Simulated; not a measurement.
# Nd2Zn2B2, r2SCAN: a self-consistent calculation at fixed positions

Program: an electronic-structure code (development build), plane waves with its own PAW datasets. The cell is a known structure type with other elements put in, then strained and with its atoms displaced. It was generated, and needn't be a real material.

## Input

Lengths are in Å, energies in eV and positions fractional. Keys for the starting density, mixing and convergence are left out.

```yaml
crystal:
  lattice:
    - [2.165505, 3.741453, 0.057941]
    - [-2.025216, 3.660457, 0.040889]
    - [0.027422, 0.091757, 6.901906]
  atoms:
    - { symbol: Nd, position: [0.003378, 0.033526, 0.251259] }
    - { symbol: Nd, position: [0.945633, 0.029336, 0.716041] }
    - { symbol: Zn, position: [0.242699, 0.370843, 0.065659] }
    - { symbol: Zn, position: [0.644463, 0.663434, 0.564106] }
    - { symbol: B, position: [0.324185, 0.319867, 0.452539] }
    - { symbol: B, position: [0.737144, 0.585017, 0.967656] }
kpoints:
  mp_grid: { grid: [5, 5, 3], shift: [0.0, 0.5, 0.0] }
magnetization:
  spin_polarized: false
scf:
  occupations: { method: fermi_dirac, width: 0.0196 }
  lower_state_search: standard
hamiltonian:
  pseudopotentials: { kind: paw }
  xc: r2scan
basis:
  ecutwfc: 500
```

## Result

- Free energy: -21647.1033 eV per cell, -3607.8505 eV per atom (its zero depends on the PAW datasets)
- Energy extrapolated to zero smearing: -21647.0783 eV per cell
- Valence electrons: 58
- k-points at the start of the run: 38
- Spin: not polarised

Electrons near each atom are the smooth valence density's integral over a sphere (radii in Å: Nd 1.40, Zn 1.40, B 1.15). The spheres may overlap, only waves up to 11 Å⁻¹ are summed, and the values aren't ionic charges.

| Atom | Electrons |
|---|---|
| Nd 1 | 11.68 |
| Nd 2 | 11.67 |
| Zn 3 | 11.62 |
| Zn 4 | 11.57 |
| B 5 | 2.42 |
| B 6 | 2.49 |

Long-wave Fourier components of the smooth valence density, as its integral over the cell times exp(-iG·r), in electrons:

| h k l | d, Å | Re | Im |
|---|---|---|---|
| 0 0 1 | 6.900 | -2.57 | -0.61 |
| 1 0 0 | 3.706 | 9.66 | 0.85 |
| 1 1 0 | 3.698 | 3.68 | -3.54 |
| 0 1 0 | 3.586 | 2.13 | -2.73 |
| 0 0 2 | 3.450 | 0.77 | -14.7 |
| 1 1 1 | 3.296 | -1.04 | 11.7 |
| 1 0 1 | 3.292 | -5.22 | -14.8 |
| 1 0 -1 | 3.238 | 14.0 | -9.37 |
| 1 1 -1 | 3.224 | -8.01 | 8.48 |
| 0 1 1 | 3.191 | -9.83 | -9.90 |
| 0 1 -1 | 3.174 | 2.76 | -10.7 |
| 1 1 2 | 2.557 | -17.5 | 2.36 |
| 1 0 2 | 2.550 | -13.4 | -1.36 |
| 1 0 -2 | 2.501 | -12.2 | -3.19 |

This state isn't known to be the ground state.
